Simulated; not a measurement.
# Co2CaO6Ag3, PBE: a self-consistent calculation at fixed positions

Program: an electronic-structure code (development build), plane waves with its own PAW datasets. The cell is a known structure type with other elements put in, at an estimated volume. It was generated, and needn't be a real material.

## Input

Lengths are in Å, energies in eV and positions fractional. Keys for the starting density, mixing and convergence are left out.

```yaml
crystal:
  lattice:
    - [2.635815, 4.557333, 0.0]
    - [2.635815, -4.557333, 0.0]
    - [1.78335, 0.0, -6.337687]
  atoms:
    - { symbol: Co, position: [0.3337, 0.6663, 0.0] }
    - { symbol: Co, position: [0.6663, 0.3337, 0.0] }
    - { symbol: Ca, position: [0.0, 0.0, 0.0] }
    - { symbol: O, position: [0.39, 0.39, 0.848] }
    - { symbol: O, position: [0.61, 0.61, 0.152] }
    - { symbol: O, position: [0.7214, 0.0746, 0.836] }
    - { symbol: O, position: [0.9254, 0.2786, 0.164] }
    - { symbol: O, position: [0.2786, 0.9254, 0.164] }
    - { symbol: O, position: [0.0746, 0.7214, 0.836] }
    - { symbol: Ag, position: [0.8234, 0.1766, 0.5] }
    - { symbol: Ag, position: [0.1766, 0.8234, 0.5] }
    - { symbol: Ag, position: [0.5, 0.5, 0.5] }
kpoints:
  mp_grid: { grid: [4, 4, 3], shift: [0.0, 0.0, 0.0] }
magnetization:
  spin_polarized: false
scf:
  occupations: { method: fermi_dirac, width: 0.0449 }
  lower_state_search: "off"
hamiltonian:
  pseudopotentials: { kind: paw }
  xc: pbe
basis:
  ecutwfc: 420
```

## Result

- Free energy: -38240.5225 eV per cell, -3186.7102 eV per atom (its zero depends on the PAW datasets)
- Energy extrapolated to zero smearing: -38240.4853 eV per cell
- Valence electrons: 137
- k-points at the start of the run: 17
- Spin: not polarised

Electrons near each atom are the smooth valence density's integral over a sphere (radii in Å: Co 1.39, Ca 1.40, O 0.95, Ag 1.40). The spheres may overlap, only waves up to 11 Å⁻¹ are summed, and the values aren't ionic charges.

| Atom | Electrons |
|---|---|
| Co 1 | 17.12 |
| Co 2 | 17.12 |
| Ca 3 | 9.64 |
| O 4 | 5.63 |
| O 5 | 5.63 |
| O 6 | 5.62 |
| O 7 | 5.62 |
| O 8 | 5.62 |
| O 9 | 5.62 |
| Ag 10 | 18.05 |
| Ag 11 | 18.05 |
| Ag 12 | 17.98 |

Long-wave Fourier components of the smooth valence density, as its integral over the cell times exp(-iG·r), in electrons:

| h k l | d, Å | Re | Im |
|---|---|---|---|
| 0 0 1 | 6.338 | 6.63 | 0.00 |
| 1 -1 0 | 4.557 | -12.4 | 0.00 |
| 0 1 0 | 4.434 | -9.37 | 0.00 |
| 1 0 0 | 4.434 | -9.37 | 0.00 |
| 0 1 1 | 4.120 | -5.46 | 0.00 |
| 1 0 1 | 4.120 | -5.46 | 0.00 |
| 1 -1 1 | 3.700 | -4.19 | 0.00 |
| 1 -1 -1 | 3.700 | -4.19 | 0.00 |
| 0 1 -1 | 3.286 | -6.63 | 0.00 |
| 1 0 -1 | 3.286 | -6.63 | 0.00 |
| 0 0 2 | 3.169 | 59.1 | 0.00 |
| 0 1 2 | 2.926 | -7.53 | 0.00 |
| 1 0 2 | 2.926 | -7.53 | 0.00 |
| 1 1 1 | 2.612 | -22.0 | 0.00 |

This state isn't known to be the ground state.
